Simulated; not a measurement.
# MgEr2, PBE: a self-consistent calculation at fixed positions

Program: an electronic-structure code (development build), plane waves with its own PAW datasets. The cell is a crystal's, with a point defect. It was generated, and needn't be a real material.

## Input

Lengths are in Å, energies in eV and positions fractional. Keys for the starting density, mixing and convergence are left out.

```yaml
crystal:
  lattice:
    - [7.547439, -0.011823, -0.016256]
    - [-0.005912, 3.762125, 0.0381]
    - [-0.008128, 0.0381, 3.779874]
  atoms:
    - { symbol: Mg, position: [0.815048, 0.392295, 0.518005] }
    - { symbol: Er, position: [0.01207, 0.99165, 0.088873] }
    - { symbol: Er, position: [0.507778, 0.986072, 0.144867] }
kpoints:
  mp_grid: { grid: [3, 5, 5], shift: [0.0, 0.5, 0.5] }
magnetization:
  spin_polarized: false
scf:
  occupations: { method: fermi_dirac }
  lower_state_search: "off"
hamiltonian:
  pseudopotentials: { kind: paw }
  xc: pbe
basis:
  ecutwfc: 420
```

## Result

- Free energy: -26094.8457 eV per cell, -8698.2819 eV per atom (its zero depends on the PAW datasets)
- Energy extrapolated to zero smearing: -26094.2616 eV per cell
- Valence electrons: 54
- k-points at the start of the run: 38
- Spin: not polarised

Electrons near each atom are the smooth valence density's integral over a sphere (radii in Å: Mg 1.40, Er 1.40). The spheres may overlap, only waves up to 11 Å⁻¹ are summed, and the values aren't ionic charges.

| Atom | Electrons |
|---|---|
| Mg 1 | 9.06 |
| Er 2 | 20.02 |
| Er 3 | 19.91 |

Long-wave Fourier components of the smooth valence density, as its integral over the cell times exp(-iG·r), in electrons:

| h k l | d, Å | Re | Im |
|---|---|---|---|
| 1 0 0 | 7.547 | 3.71 | 8.02 |
| 0 0 1 | 3.779 | 16.2 | -20.8 |
| 2 0 0 | 3.774 | 27.3 | 1.62 |
| 0 1 0 | 3.761 | 26.6 | -2.63 |
| 1 0 -1 | 3.385 | 1.35 | -11.6 |
| 1 0 1 | 3.373 | -0.05 | -2.87 |
| 1 -1 0 | 3.371 | -6.60 | -3.20 |
| 1 1 0 | 3.362 | 1.99 | -8.04 |
| 0 1 1 | 2.693 | 26.7 | -13.0 |
| 2 0 -1 | 2.676 | 26.8 | 10.8 |
| 2 -1 0 | 2.668 | 27.0 | -11.9 |
| 2 0 1 | 2.665 | 21.4 | -25.6 |
| 2 1 0 | 2.660 | 33.5 | -2.41 |
| 0 1 -1 | 2.639 | 22.9 | 23.6 |

This state isn't known to be the ground state.
